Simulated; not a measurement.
# CsHgN3O6, a composed functional: a self-consistent calculation at fixed positions

Program: an electronic-structure code (development build), plane waves with its own PAW datasets. The cell is strained, with displaced atoms. It was generated, and needn't be a real material.

## Input

Lengths are in Å, energies in eV and positions fractional. Keys for the starting density, mixing and convergence are left out.

```yaml
crystal:
  lattice:
    - [5.617319, -0.066798, -0.08097]
    - [-0.066798, 5.43648, -0.136041]
    - [-0.08097, -0.136041, 5.262238]
  atoms:
    - { symbol: Cs, position: [0.993249, 0.991376, 0.991781] }
    - { symbol: Hg, position: [0.504859, 0.486356, 0.513848] }
    - { symbol: "N", position: [0.013891, 0.499892, 0.513755] }
    - { symbol: "N", position: [0.506452, 0.016563, 0.501147] }
    - { symbol: "N", position: [0.502483, 0.489131, 0.998405] }
    - { symbol: O, position: [0.987642, 0.245715, 0.487072] }
    - { symbol: O, position: [0.984856, 0.748178, 0.504762] }
    - { symbol: O, position: [0.506617, 0.99921, 0.245279] }
    - { symbol: O, position: [0.49462, 0.990104, 0.748591] }
    - { symbol: O, position: [0.241553, 0.513758, 0.986971] }
    - { symbol: O, position: [0.783798, 0.496876, 0.982631] }
kpoints:
  mp_grid: { grid: [3, 4, 4], shift: [0.0, 0.5, 0.0] }
magnetization:
  spin_polarized: false
scf:
  occupations: { method: fermi_dirac, width: 0.0868 }
  lower_state_search: "off"
hamiltonian:
  pseudopotentials: { kind: paw }
  xc: { exchange: slater, correlation: none }
basis:
  ecutwfc: 420
```

## Result

- Free energy: -22955.1092 eV per cell, -2086.8281 eV per atom (its zero depends on the PAW datasets)
- Energy extrapolated to zero smearing: -22954.9532 eV per cell
- Valence electrons: 80
- k-points at the start of the run: 24
- Spin: not polarised

Electrons near each atom are the smooth valence density's integral over a sphere (radii in Å: Cs 1.40, Hg 1.40, N 1.02, O 0.95). The spheres may overlap, only waves up to 11 Å⁻¹ are summed, and the values aren't ionic charges.

| Atom | Electrons |
|---|---|
| Cs 1 | 6.67 |
| Hg 2 | 18.46 |
| N 3 | 5.12 |
| N 4 | 5.36 |
| N 5 | 4.63 |
| O 6 | 5.54 |
| O 7 | 5.57 |
| O 8 | 5.58 |
| O 9 | 5.63 |
| O 10 | 5.43 |
| O 11 | 5.35 |

Long-wave Fourier components of the smooth valence density, as its integral over the cell times exp(-iG·r), in electrons:

| h k l | d, Å | Re | Im |
|---|---|---|---|
| 1 0 0 | 5.614 | -13.7 | 1.54 |
| 0 1 0 | 5.430 | -15.1 | -1.18 |
| 0 0 1 | 5.255 | -14.6 | 2.95 |
| 1 -1 0 | 3.953 | 4.41 | -1.56 |
| 1 0 -1 | 3.897 | 6.85 | -0.06 |
| 0 1 -1 | 3.877 | 6.57 | 4.33 |
| 1 1 0 | 3.854 | 5.25 | 2.21 |
| 1 0 1 | 3.779 | 7.15 | -1.76 |
| 0 1 1 | 3.683 | 4.70 | -0.38 |
| 1 1 -1 | 3.197 | -1.08 | -1.89 |
| 1 -1 1 | 3.183 | -1.21 | 1.94 |
| 1 -1 -1 | 3.136 | -2.83 | 0.29 |
| 1 1 1 | 3.026 | -1.09 | -0.19 |
| 2 0 0 | 2.807 | 31.0 | 1.14 |

This state isn't known to be the ground state.
